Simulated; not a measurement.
# Al2C2Mg, a composed functional: a self-consistent calculation at fixed positions

Program: an electronic-structure code (development build), plane waves with its own PAW datasets. The cell matches entry 4030910 of the Crystallography Open Database, at 0.998 times its volume per atom.

## Input

Lengths are in Å, energies in eV and positions fractional. Keys for the starting density, mixing and convergence are left out.

```yaml
crystal:
  lattice:
    - [3.374667, 0.0, 0.0]
    - [-1.687334, 2.92255, 0.0]
    - [0.0, 0.0, 5.812982]
  atoms:
    - { symbol: Al, position: [0.33333, 0.66667, 0.3773] }
    - { symbol: Al, position: [0.66667, 0.33333, 0.6227] }
    - { symbol: C, position: [0.33333, 0.66667, 0.7346] }
    - { symbol: C, position: [0.66667, 0.33333, 0.2654] }
    - { symbol: Mg, position: [0.0, 0.0, 0.0] }
kpoints:
  mp_grid: { grid: [6, 6, 3], shift: [0.0, 0.0, 0.0] }
magnetization:
  spin_polarized: false
scf:
  occupations: { method: gaussian, width: 0.0248 }
  lower_state_search: "off"
hamiltonian:
  pseudopotentials: { kind: paw }
  xc: { exchange: r2scan, correlation: pbesol }
basis:
  ecutwfc: 500
```

## Result

- Free energy: -3519.3948 eV per cell, -703.8790 eV per atom (its zero depends on the PAW datasets)
- Energy extrapolated to zero smearing: -3519.3948 eV per cell
- Valence electrons: 24
- k-points at the start of the run: 17
- Spin: not polarised

Electrons near each atom are the smooth valence density's integral over a sphere (radii in Å: Al 1.40, C 1.06, Mg 1.40). The spheres may overlap, only waves up to 11 Å⁻¹ are summed, and the values aren't ionic charges.

| Atom | Electrons |
|---|---|
| Al 1 | 3.08 |
| Al 2 | 3.08 |
| C 3 | 3.98 |
| C 4 | 3.98 |
| Mg 5 | 8.99 |

Long-wave Fourier components of the smooth valence density, as its integral over the cell times exp(-iG·r), in electrons:

| h k l | d, Å | Re | Im |
|---|---|---|---|
| 0 0 1 | 5.813 | 5.36 | 0.00 |
| 1 0 0 | 2.922 | 4.03 | 0.00 |
| 1 -1 0 | 2.922 | 4.03 | 0.00 |
| 0 1 0 | 2.922 | 4.03 | 0.00 |
| 0 0 2 | 2.906 | 2.16 | 0.00 |
| 1 0 1 | 2.611 | 10.5 | 0.00 |
| 1 0 -1 | 2.611 | 3.67 | 0.00 |
| 1 -1 1 | 2.611 | 3.67 | 0.00 |
| 1 -1 -1 | 2.611 | 10.5 | 0.00 |
| 0 1 1 | 2.611 | 3.67 | 0.00 |
| 0 1 -1 | 2.611 | 10.5 | 0.00 |
| 1 -1 2 | 2.061 | 7.69 | 0.00 |
| 1 -1 -2 | 2.061 | 6.48 | 0.00 |
| 0 1 2 | 2.061 | 7.69 | 0.00 |

This state isn't known to be the ground state.
